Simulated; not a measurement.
# La2Cu2Si2, PBE with spin-orbit coupling: a self-consistent calculation at fixed positions

Program: an electronic-structure code (development build), plane waves with its own PAW datasets. The cell is strained, with displaced atoms. It was generated, and needn't be a real material.

## Input

Lengths are in Å, energies in eV and positions fractional. Keys for the starting density, mixing and convergence are left out.

```yaml
crystal:
  lattice:
    - [4.161177, 0.020541, 0.041009]
    - [-2.0628, 3.6787, -0.11415]
    - [0.078402, -0.206732, 8.164465]
  atoms:
    - { symbol: La, position: [0.968763, 0.986807, 0.013392] }
    - { symbol: La, position: [0.015432, 0.006945, 0.500635] }
    - { symbol: Cu, position: [0.324513, 0.683999, 0.255859], spin: 1, spin_axis: [0.99994, 0.00494, 0.00985] }
    - { symbol: Cu, position: [0.637669, 0.330022, 0.755358], spin: 1, spin_axis: [0.99994, 0.00494, 0.00985] }
    - { symbol: Si, position: [0.325823, 0.656862, 0.732626] }
    - { symbol: Si, position: [0.675057, 0.291748, 0.243141] }
kpoints:
  mp_grid: { grid: [5, 5, 3], shift: [0.5, 0.0, 0.0] }
magnetization:
  noncollinear: true
  spin_orbit: true
scf:
  occupations: { method: cold, width: 0.0725 }
hamiltonian:
  pseudopotentials: { kind: paw_fr }
  xc: pbe
basis:
  ecutwfc: 420
```

## Result

- Free energy: -27036.7019 eV per cell, -4506.1170 eV per atom (its zero depends on the PAW datasets)
- Energy extrapolated to zero smearing: -27036.7013 eV per cell
- Valence electrons: 68
- k-points at the start of the run: 75
- Spin: spinor wavefunctions, with every site's spin moment under 0.01 μB

Electrons near each atom are the smooth valence density's integral over a sphere (radii in Å: La 1.40, Cu 1.40, Si 1.40). The spheres may overlap, only waves up to 11 Å⁻¹ are summed, and the values aren't ionic charges.

| Atom | Electrons |
|---|---|
| La 1 | 8.27 |
| La 2 | 8.26 |
| Cu 3 | 18.77 |
| Cu 4 | 18.70 |
| Si 5 | 3.45 |
| Si 6 | 3.54 |

Long-wave Fourier components of the smooth valence density, as the integral over the cell of the density times exp(-iG·r), in electrons:

| h k l | d, Å | Re | Im |
|---|---|---|---|
| 0 0 1 | 8.155 | -0.33 | -0.75 |
| 0 0 2 | 4.078 | -24.6 | 0.53 |
| 0 1 0 | 3.685 | -4.60 | 0.56 |
| 1 0 0 | 3.639 | -8.36 | -1.53 |
| 1 -1 0 | 3.607 | -7.15 | -1.87 |
| 0 1 -1 | 3.424 | -24.7 | 1.48 |
| 1 -1 1 | 3.351 | 23.9 | 3.97 |
| 1 0 -1 | 3.333 | 22.3 | 5.89 |
| 1 0 1 | 3.314 | -22.5 | -0.87 |
| 0 1 1 | 3.296 | 24.6 | -2.61 |
| 1 -1 -1 | 3.248 | -23.5 | -4.62 |
| 0 1 -2 | 2.806 | 20.1 | 1.09 |
| 1 -1 2 | 2.760 | 21.8 | 0.93 |
| 1 0 -2 | 2.726 | 22.3 | 3.63 |

This state isn't known to be the ground state.
